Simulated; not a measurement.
# Eu2Ge4P4, PBE: a self-consistent calculation at fixed positions

Program: an electronic-structure code (development build), plane waves with its own PAW datasets. The cell is a known structure type with other elements put in, then strained and with its atoms displaced. It was generated, and needn't be a real material.

## Input

Lengths are in Å, energies in eV and positions fractional. Keys for the starting density, mixing and convergence are left out.

```yaml
crystal:
  lattice:
    - [2.06605, 3.57138, -0.025835]
    - [-2.012264, 3.540327, -0.009921]
    - [-0.069227, -0.089805, 17.183478]
  atoms:
    - { symbol: Eu, position: [0.000373, 0.992025, 0.502556] }
    - { symbol: Eu, position: [0.013315, 0.992628, 0.001256] }
    - { symbol: Ge, position: [0.687544, 0.659759, 0.327893] }
    - { symbol: Ge, position: [0.345488, 0.329783, 0.832508] }
    - { symbol: Ge, position: [0.678074, 0.66636, 0.171255] }
    - { symbol: Ge, position: [0.35116, 0.312656, 0.670193] }
    - { symbol: P, position: [0.3324, 0.333359, 0.387877] }
    - { symbol: P, position: [0.682686, 0.654757, 0.889466] }
    - { symbol: P, position: [0.315648, 0.356667, 0.107769] }
    - { symbol: P, position: [0.640037, 0.684717, 0.605654] }
kpoints:
  mp_grid: { grid: [5, 5, 1], shift: [0.5, 0.0, 0.0] }
magnetization:
  spin_polarized: false
scf:
  occupations: { method: fermi_dirac }
  lower_state_search: "off"
hamiltonian:
  pseudopotentials: { kind: paw }
  xc: pbe
basis:
  ecutwfc: 420
```

## Result

- Free energy: -37725.9118 eV per cell, -3772.5912 eV per atom (its zero depends on the PAW datasets)
- Energy extrapolated to zero smearing: -37725.0625 eV per cell
- Valence electrons: 110
- k-points at the start of the run: 13
- Spin: not polarised

Electrons near each atom are the smooth valence density's integral over a sphere (radii in Å: Eu 1.40, Ge 1.40, P 1.39). The spheres may overlap, only waves up to 11 Å⁻¹ are summed, and the values aren't ionic charges.

| Atom | Electrons |
|---|---|
| Eu 1 | 14.74 |
| Eu 2 | 14.75 |
| Ge 3 | 12.75 |
| Ge 4 | 12.74 |
| Ge 5 | 12.72 |
| Ge 6 | 12.69 |
| P 7 | 4.45 |
| P 8 | 4.48 |
| P 9 | 4.46 |
| P 10 | 4.47 |

Long-wave Fourier components of the smooth valence density, as its integral over the cell times exp(-iG·r), in electrons:

| h k l | d, Å | Re | Im |
|---|---|---|---|
| 0 0 1 | 17.182 | 0.26 | -0.19 |
| 0 0 2 | 8.591 | 6.24 | -0.49 |
| 0 0 3 | 5.728 | -0.07 | 1.78 |
| 0 0 4 | 4.296 | -5.46 | -1.63 |
| 1 0 0 | 3.561 | -3.69 | 0.79 |
| 1 1 0 | 3.555 | -4.94 | 1.17 |
| 0 1 0 | 3.515 | -3.21 | 0.35 |
| 1 0 -1 | 3.495 | -25.9 | 2.03 |
| 1 1 -1 | 3.489 | 26.0 | -2.21 |
| 1 0 1 | 3.478 | 26.6 | -4.18 |
| 1 1 1 | 3.475 | -25.5 | 1.19 |
| 0 1 1 | 3.445 | 25.9 | 2.11 |
| 0 1 -1 | 3.442 | -27.8 | -1.90 |
| 0 0 5 | 3.437 | -0.91 | -0.36 |

This state isn't known to be the ground state.
